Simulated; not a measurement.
# S2CrTl, LDA with spin-orbit coupling: a self-consistent calculation at fixed positions

Program: an electronic-structure code (development build), plane waves with its own PAW datasets. The cell is a known structure type with other elements put in, then strained and with its atoms displaced. It was generated, and needn't be a real material.

## Input

Lengths are in Å, energies in eV and positions fractional. Keys for the starting density, mixing and convergence are left out.

```yaml
crystal:
  lattice:
    - [1.899583, 3.170184, 0.061828]
    - [-1.84754, 3.140137, -0.016625]
    - [-1.723574, 1.083702, 6.73876]
  atoms:
    - { symbol: S, position: [0.227204, 0.504265, 0.761634] }
    - { symbol: Cr, position: [0.886548, 0.27405, 0.583167], spin: 3, spin_axis: [-0.24484, 0.15394, 0.95726] }
    - { symbol: S, position: [0.101153, 0.738526, 0.388199] }
    - { symbol: Tl, position: [0.988786, 0.022874, 0.00284] }
kpoints:
  mp_grid: { grid: [6, 6, 3], shift: [0.5, 0.0, 0.0] }
magnetization:
  noncollinear: true
  spin_orbit: true
scf:
  occupations: { method: gaussian, width: 0.0144 }
hamiltonian:
  pseudopotentials: { kind: paw_fr }
  xc: lda
basis:
  ecutwfc: 420
```

## Result

- Free energy: -16242.7396 eV per cell, -4060.6849 eV per atom (its zero depends on the PAW datasets)
- Energy extrapolated to zero smearing: -16242.7395 eV per cell
- Valence electrons: 39
- k-points at the start of the run: 108
- Spin: spinor wavefunctions
- Total spin moment of the cell: about (-0.5, 0.4, 3.0) μB

Electrons near each atom are the smooth valence density's integral over a sphere (radii in Å: S 1.32, Cr 1.40, Tl 1.40). The spheres may overlap, only waves up to 11 Å⁻¹ are summed, and the values aren't ionic charges. The spin moments are the program's own, under a smooth weight round each atom that overlaps its neighbours', so an atom can show some of a neighbour's spin and they needn't add up to the total.

| Atom | Electrons | Spin moment (x, y, z), μB |
|---|---|---|
| S 1 | 5.51 | -0.01, 0.00, 0.03 |
| Cr 2 | 13.41 | -0.46, 0.31, 2.56 |
| S 3 | 5.33 | 0.00, 0.00, 0.00 |
| Tl 4 | 11.43 | 0.00, 0.00, 0.02 |

Long-wave Fourier components of the smooth valence density, as its integral over the cell times exp(-iG·r), in electrons:

| h k l | d, Å | Re | Im |
|---|---|---|---|
| 0 0 1 | 6.766 | -3.34 | 7.90 |
| 0 0 2 | 3.383 | 10.2 | -5.40 |
| 1 0 0 | 3.224 | 17.6 | 2.33 |
| 0 1 1 | 3.145 | 14.9 | 1.58 |
| 1 1 0 | 3.111 | 13.4 | -3.58 |
| 0 1 0 | 3.075 | 2.68 | -7.69 |
| 1 0 -1 | 3.051 | 0.64 | -6.34 |
| 1 1 1 | 3.024 | 4.34 | 6.11 |
| 1 0 1 | 2.787 | -2.38 | -1.29 |
| 0 1 2 | 2.671 | -2.10 | -4.40 |
| 1 1 -1 | 2.663 | -1.54 | 3.51 |
| 0 1 -1 | 2.548 | 1.38 | 7.39 |
| 1 1 2 | 2.507 | 0.25 | -8.44 |
| 1 0 -2 | 2.482 | 2.66 | 8.72 |

This state isn't known to be the ground state.
